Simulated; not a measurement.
# HoCoMn3Al8, r2SCAN: a self-consistent calculation at fixed positions

Program: an electronic-structure code (development build), plane waves with its own PAW datasets. The cell is a crystal's, with a point defect. It was generated, and needn't be a real material.

## Input

Lengths are in Å, energies in eV and positions fractional. Keys for the starting density, mixing and convergence are left out.

```yaml
crystal:
  lattice:
    - [-0.131073, -0.040884, 5.136841]
    - [4.393439, -4.39606, 2.490277]
    - [4.402566, 4.274115, -2.71741]
  atoms:
    - { symbol: Ho, position: [0.015118, 0.98816, 0.992182] }
    - { symbol: Co, position: [0.472332, 0.038875, 0.497658] }
    - { symbol: Mn, position: [0.471992, 0.529593, 0.042488] }
    - { symbol: Mn, position: [0.95419, 0.04943, 0.515418] }
    - { symbol: Mn, position: [0.013543, 0.468175, 0.042469] }
    - { symbol: Al, position: [0.474879, 0.830416, 0.796806] }
    - { symbol: Al, position: [0.273201, 0.215449, 0.773653] }
    - { symbol: Al, position: [0.50278, 0.183433, 0.236471] }
    - { symbol: Al, position: [0.737417, 0.857928, 0.254095] }
    - { symbol: Al, position: [0.006599, 0.357278, 0.324958] }
    - { symbol: Al, position: [0.272347, 0.696059, 0.297868] }
    - { symbol: Al, position: [0.903835, 0.645819, 0.631286] }
    - { symbol: Al, position: [0.701623, 0.318637, 0.685084] }
kpoints:
  mp_grid: { grid: [4, 3, 3], shift: [0.5, 0.0, 0.0] }
magnetization:
  spin_polarized: false
scf:
  occupations: { method: fermi_dirac, width: 0.1335 }
  lower_state_search: standard
hamiltonian:
  pseudopotentials: { kind: paw }
  xc: r2scan
basis:
  ecutwfc: 500
```

## Result

- Free energy: -32491.5133 eV per cell, -2499.3472 eV per atom (its zero depends on the PAW datasets)
- Energy extrapolated to zero smearing: -32490.9747 eV per cell
- Valence electrons: 107
- k-points at the start of the run: 18
- Spin: not polarised

Electrons near each atom are the smooth valence density's integral over a sphere (radii in Å: Ho 1.40, Co 1.39, Mn 1.40, Al 1.40). The spheres may overlap, only waves up to 11 Å⁻¹ are summed, and the values aren't ionic charges.

| Atom | Electrons |
|---|---|
| Ho 1 | 19.12 |
| Co 2 | 17.13 |
| Mn 3 | 14.62 |
| Mn 4 | 15.25 |
| Mn 5 | 14.92 |
| Al 6 | 2.27 |
| Al 7 | 2.54 |
| Al 8 | 2.97 |
| Al 9 | 2.82 |
| Al 10 | 2.54 |
| Al 11 | 2.41 |
| Al 12 | 2.05 |
| Al 13 | 2.40 |

Long-wave Fourier components of the smooth valence density, as its integral over the cell times exp(-iG·r), in electrons:

| h k l | d, Å | Re | Im |
|---|---|---|---|
| 0 1 0 | 6.245 | 19.6 | -7.30 |
| 0 0 1 | 6.069 | 12.8 | -5.79 |
| 1 0 -1 | 4.534 | 18.9 | -8.42 |
| 1 1 -1 | 4.444 | 16.5 | -4.72 |
| 0 1 1 | 4.392 | -30.9 | 16.2 |
| 1 0 0 | 4.377 | 13.2 | -3.33 |
| 1 1 0 | 4.334 | 11.5 | -1.01 |
| 0 1 -1 | 4.313 | -32.5 | 0.53 |
| 1 -1 -1 | 3.195 | 14.6 | 1.52 |
| 1 0 -2 | 3.172 | 11.9 | -1.50 |
| 1 1 -2 | 3.126 | 12.4 | 0.29 |
| 1 -1 0 | 3.124 | 9.32 | 5.27 |
| 0 2 0 | 3.122 | 51.2 | -9.53 |
| 1 2 -1 | 3.102 | 11.9 | 3.08 |

This state isn't known to be the ground state.
